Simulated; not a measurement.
# Dy4Mo2Si4C2, PBE +U: a self-consistent calculation at fixed positions

Program: an electronic-structure code (development build), plane waves with its own PAW datasets. The cell is a known structure type with other elements put in, at an estimated volume. It was generated, and needn't be a real material.

## Input

Lengths are in Å, energies in eV and positions fractional. Keys for the starting density, mixing and convergence are left out.

```yaml
crystal:
  lattice:
    - [6.954529, 0.0, 0.0]
    - [0.0, 6.954529, 0.0]
    - [0.0, 0.0, 4.197425]
  atoms:
    - { symbol: Dy, position: [0.17653, 0.67653, 0.5] }
    - { symbol: Dy, position: [0.32347, 0.17653, 0.5] }
    - { symbol: Dy, position: [0.82347, 0.32347, 0.5] }
    - { symbol: Dy, position: [0.67653, 0.82347, 0.5] }
    - { symbol: Mo, position: [0.0, 0.0, 0.0] }
    - { symbol: Mo, position: [0.5, 0.5, 0.0] }
    - { symbol: Si, position: [0.62546, 0.12546, 0.0] }
    - { symbol: Si, position: [0.87454, 0.62546, 0.0] }
    - { symbol: Si, position: [0.37454, 0.87454, 0.0] }
    - { symbol: Si, position: [0.12546, 0.37454, 0.0] }
    - { symbol: C, position: [0.0, 0.0, 0.5] }
    - { symbol: C, position: [0.5, 0.5, 0.5] }
kpoints:
  mp_grid: { grid: [3, 3, 4], shift: [0.0, 0.0, 0.5] }
magnetization:
  spin_polarized: false
scf:
  occupations: { method: fermi_dirac }
hamiltonian:
  pseudopotentials: { kind: paw }
  xc: pbe
  hubbard:
    projectors: all-electron-ortho-atomic
    sites: [{ species: C, l: p, u_eff: 7.18 }]
basis:
  ecutwfc: 420
```

## Result

- Free energy: -55360.7853 eV per cell, -4613.3988 eV per atom (its zero depends on the PAW datasets)
- Energy extrapolated to zero smearing: -55359.3791 eV per cell
- Valence electrons: 132
- k-points at the start of the run: 6
- Spin: not polarised

Electrons near each atom are the smooth valence density's integral over a sphere (radii in Å: Dy 1.40, Mo 1.40, Si 1.40, C 1.06). The spheres may overlap, only waves up to 11 Å⁻¹ are summed, and the values aren't ionic charges.

| Atom | Electrons |
|---|---|
| Dy 1 | 18.02 |
| Dy 2 | 18.02 |
| Dy 3 | 18.02 |
| Dy 4 | 18.02 |
| Mo 5 | 12.75 |
| Mo 6 | 12.75 |
| Si 7 | 3.46 |
| Si 8 | 3.46 |
| Si 9 | 3.46 |
| Si 10 | 3.46 |
| C 11 | 3.76 |
| C 12 | 3.76 |

Eigenvalues of the Hubbard occupation matrices (for one spin):

- C 11 2p: 0.46 0.46 0.65
- C 12 2p: 0.46 0.46 0.65

Long-wave Fourier components of the smooth valence density, as its integral over the cell times exp(-iG·r), in electrons:

| h k l | d, Å | Re | Im |
|---|---|---|---|
| 1 1 0 | 4.918 | 10.6 | 0.00 |
| 1 -1 0 | 4.918 | 10.6 | 0.00 |
| 0 0 1 | 4.197 | -39.0 | 0.00 |
| 0 2 0 | 3.477 | -10.6 | 0.00 |
| 2 0 0 | 3.477 | -10.6 | 0.00 |
| 1 1 1 | 3.193 | 19.2 | 0.00 |
| 1 1 -1 | 3.193 | 19.2 | 0.00 |
| 1 -1 1 | 3.193 | 19.2 | 0.00 |
| 1 -1 -1 | 3.193 | 19.2 | 0.00 |
| 1 2 0 | 3.110 | -33.6 | 0.00 |
| 1 -2 0 | 3.110 | 33.6 | 0.00 |
| 2 1 0 | 3.110 | 33.6 | 0.00 |
| 2 -1 0 | 3.110 | -33.6 | 0.00 |
| 0 2 1 | 2.678 | 37.2 | 0.00 |

This state isn't known to be the ground state.
